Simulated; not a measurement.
# Sn4Yb4, PBE: a self-consistent calculation at fixed positions

Program: an electronic-structure code (development build), plane waves with its own PAW datasets. The cell matches entry 1541076 of the Crystallography Open Database, at 1.025 times its volume per atom.

## Input

Lengths are in Å, energies in eV and positions fractional. Keys for the starting density, mixing and convergence are left out.

```yaml
crystal:
  lattice:
    - [5.00108422, 5.00108422, 0.0]
    - [0.0, 5.00108422, 4.43644568]
    - [5.00108422, 0.0, 4.43644568]
  atoms:
    - { symbol: Sn, position: [0.0, 0.0, 0.0] }
    - { symbol: Sn, position: [0.5, 0.5, 0.5] }
    - { symbol: Sn, position: [0.0, 0.5, 0.5] }
    - { symbol: Sn, position: [0.5, 0.0, 0.0] }
    - { symbol: Yb, position: [0.0, 0.5, 0.0] }
    - { symbol: Yb, position: [0.5, 0.0, 0.5] }
    - { symbol: Yb, position: [0.0, 0.0, 0.5] }
    - { symbol: Yb, position: [0.5, 0.5, 0.0] }
kpoints:
  mp_grid: { grid: [3, 3, 3], shift: [0.0, 0.0, 0.0] }
magnetization:
  spin_polarized: true
scf:
  occupations: { method: fermi_dirac, width: 0.0111 }
hamiltonian:
  pseudopotentials: { kind: paw }
  xc: pbe
basis:
  ecutwfc: 420
```

## Result

- Free energy: -79281.8733 eV per cell, -9910.2342 eV per atom (its zero depends on the PAW datasets)
- Energy extrapolated to zero smearing: -79281.8709 eV per cell
- Valence electrons: 152
- k-points at the start of the run: 6
- Spin: collinear, with every site's spin moment under 0.01 μB

Electrons near each atom are the smooth valence density's integral over a sphere (radii in Å: Sn 1.40, Yb 1.40). The spheres may overlap, only waves up to 11 Å⁻¹ are summed, and the values aren't ionic charges.

| Atom | Electrons |
|---|---|
| Sn 1 | 12.26 |
| Sn 2 | 12.26 |
| Sn 3 | 12.26 |
| Sn 4 | 12.26 |
| Yb 5 | 22.04 |
| Yb 6 | 22.04 |
| Yb 7 | 22.04 |
| Yb 8 | 22.04 |

Long-wave Fourier components of the smooth valence density, as its integral over the cell times exp(-iG·r), in electrons:

| h k l | d, Å | Re | Im |
|---|---|---|---|
| 0 1 1 | 4.436 | -36.1 | 0.00 |
| 2 1 1 | 3.536 | -34.3 | 0.00 |
| 0 1 -1 | 3.536 | -34.3 | 0.00 |
| 2 0 0 | 2.765 | 92.7 | 0.00 |
| 2 2 2 | 2.765 | 92.7 | 0.00 |
| 0 0 2 | 2.765 | 92.7 | 0.00 |
| 0 2 0 | 2.765 | 92.7 | 0.00 |
| 2 0 2 | 2.501 | 85.8 | 0.00 |
| 2 2 0 | 2.501 | 85.8 | 0.00 |
| 0 2 2 | 2.218 | 76.1 | 0.00 |
| 2 1 3 | 2.178 | -29.1 | 0.00 |
| 2 1 -1 | 2.178 | -29.1 | 0.00 |
| 2 3 1 | 2.178 | -29.1 | 0.00 |
| 2 -1 1 | 2.178 | -29.1 | 0.00 |

This state isn't known to be the ground state.
